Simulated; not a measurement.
# Se3, a composed functional: a self-consistent calculation at fixed positions

Program: an electronic-structure code (development build), plane waves with its own PAW datasets. The cell is a known structure type with other elements put in, at an estimated volume, with no exact symmetry. It was generated, and needn't be a real material.

## Input

Lengths are in Å, energies in eV and positions fractional. Keys for the starting density, mixing and convergence are left out.

```yaml
crystal:
  lattice:
    - [-0.02804039, 4.24366426, 0.00574687]
    - [3.73693371, -2.14686734, -0.008216]
    - [-0.10970754, -0.00402402, -3.49748805]
  atoms:
    - { symbol: Se, position: [0.352302, 0.66359, 0.351552] }
    - { symbol: Se, position: [0.700067, 0.35389, 0.688229] }
    - { symbol: Se, position: [0.980116, 0.004421, 0.010893] }
kpoints:
  mp_grid: { grid: [5, 5, 5], shift: [0.5, 0.5, 0.0] }
magnetization:
  spin_polarized: false
scf:
  occupations: { method: methfessel_paxton, width: 0.029 }
  lower_state_search: "off"
hamiltonian:
  pseudopotentials: { kind: paw }
  xc: { exchange: b88, correlation: lyp }
basis:
  ecutwfc: 420
```

## Result

- Free energy: -16438.2127 eV per cell, -5479.4042 eV per atom (its zero depends on the PAW datasets)
- Energy extrapolated to zero smearing: -16438.2127 eV per cell
- Valence electrons: 48
- k-points at the start of the run: 63
- Spin: not polarised

Electrons near each atom are the smooth valence density's integral over a sphere (radii in Å: Se 1.40). The spheres may overlap, only waves up to 11 Å⁻¹ are summed, and the values aren't ionic charges.

| Atom | Electrons |
|---|---|
| Se 1 | 14.98 |
| Se 2 | 14.98 |
| Se 3 | 14.99 |

Long-wave Fourier components of the smooth valence density, as its integral over the cell times exp(-iG·r), in electrons:

| h k l | d, Å | Re | Im |
|---|---|---|---|
| 0 1 0 | 3.721 | -1.51 | 0.42 |
| 1 -1 0 | 3.708 | 0.53 | 3.10 |
| 1 0 0 | 3.665 | 1.01 | 3.32 |
| 0 0 1 | 3.498 | 0.28 | 0.64 |
| 0 1 -1 | 2.587 | 1.11 | -0.21 |
| 1 -1 1 | 2.560 | 28.5 | -3.69 |
| 1 0 -1 | 2.552 | 28.8 | 1.09 |
| 1 -1 -1 | 2.528 | -0.88 | 1.93 |
| 0 1 1 | 2.511 | 28.2 | -4.32 |
| 1 0 1 | 2.509 | -0.49 | 3.51 |
| 1 -2 0 | 2.154 | 25.0 | 0.60 |
| 1 1 0 | 2.129 | 24.4 | -2.79 |
| 2 -1 0 | 2.122 | 23.9 | -2.21 |
| 0 2 0 | 1.861 | 1.98 | 0.18 |

This state isn't known to be the ground state.
